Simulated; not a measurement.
# LuAg, HSE06: a self-consistent calculation at fixed positions

Program: an electronic-structure code (development build), plane waves with its own PAW datasets. The cell is a known structure type with other elements put in, at an estimated volume. It was generated, and needn't be a real material.

## Input

Lengths are in Å, energies in eV and positions fractional. Keys for the starting density, mixing and convergence are left out.

```yaml
crystal:
  lattice:
    - [3.605648, 0.0, 0.0]
    - [0.0, 3.605648, 0.0]
    - [0.0, 0.0, 3.605648]
  atoms:
    - { symbol: Lu, position: [0.5, 0.5, 0.5] }
    - { symbol: Ag, position: [0.0, 0.0, 0.0] }
kpoints:
  mp_grid: { grid: [3, 3, 3], shift: [0, 0, 0] }
magnetization:
  spin_polarized: false
scf:
  occupations: { method: cold, width: 0.0153 }
hamiltonian:
  pseudopotentials: { kind: paw }
  xc: hse06
basis:
  ecutwfc: 420
```

## Result

The hybrid ran on the mesh above. Its free energy and density were then corrected to a 5×5×5 mesh, by adding the change that a PBE run showed between the two meshes.

- Free energy: -22326.3868 eV per cell, -11163.1934 eV per atom (its zero depends on the PAW datasets)
- Valence electrons: 44
- k-points at the start of the run: 4
- Spin: not polarised

Electrons near each atom are the smooth valence density's integral over a sphere (radii in Å: Lu 1.40, Ag 1.40). The spheres may overlap, only waves up to 11 Å⁻¹ are summed, and the values aren't ionic charges.

| Atom | Electrons |
|---|---|
| Lu 1 | 22.73 |
| Ag 2 | 18.19 |

Long-wave Fourier components of the smooth valence density, as its integral over the cell times exp(-iG·r), in electrons:

| h k l | d, Å | Re | Im |
|---|---|---|---|
| 0 0 1 | 3.606 | -4.58 | 0.00 |
| 0 1 0 | 3.606 | -4.58 | 0.00 |
| 1 0 0 | 3.606 | -4.58 | 0.00 |
| 0 1 1 | 2.550 | 26.5 | 0.00 |
| 0 1 -1 | 2.550 | 26.5 | 0.00 |
| 1 0 1 | 2.550 | 26.5 | 0.00 |
| 1 0 -1 | 2.550 | 26.5 | 0.00 |
| 1 1 0 | 2.550 | 26.5 | 0.00 |
| 1 -1 0 | 2.550 | 26.5 | 0.00 |
| 1 1 1 | 2.082 | -4.42 | 0.00 |
| 1 1 -1 | 2.082 | -4.42 | 0.00 |
| 1 -1 1 | 2.082 | -4.42 | 0.00 |
| 1 -1 -1 | 2.082 | -4.42 | 0.00 |
| 0 0 2 | 1.803 | 18.3 | 0.00 |

This state isn't known to be the ground state.
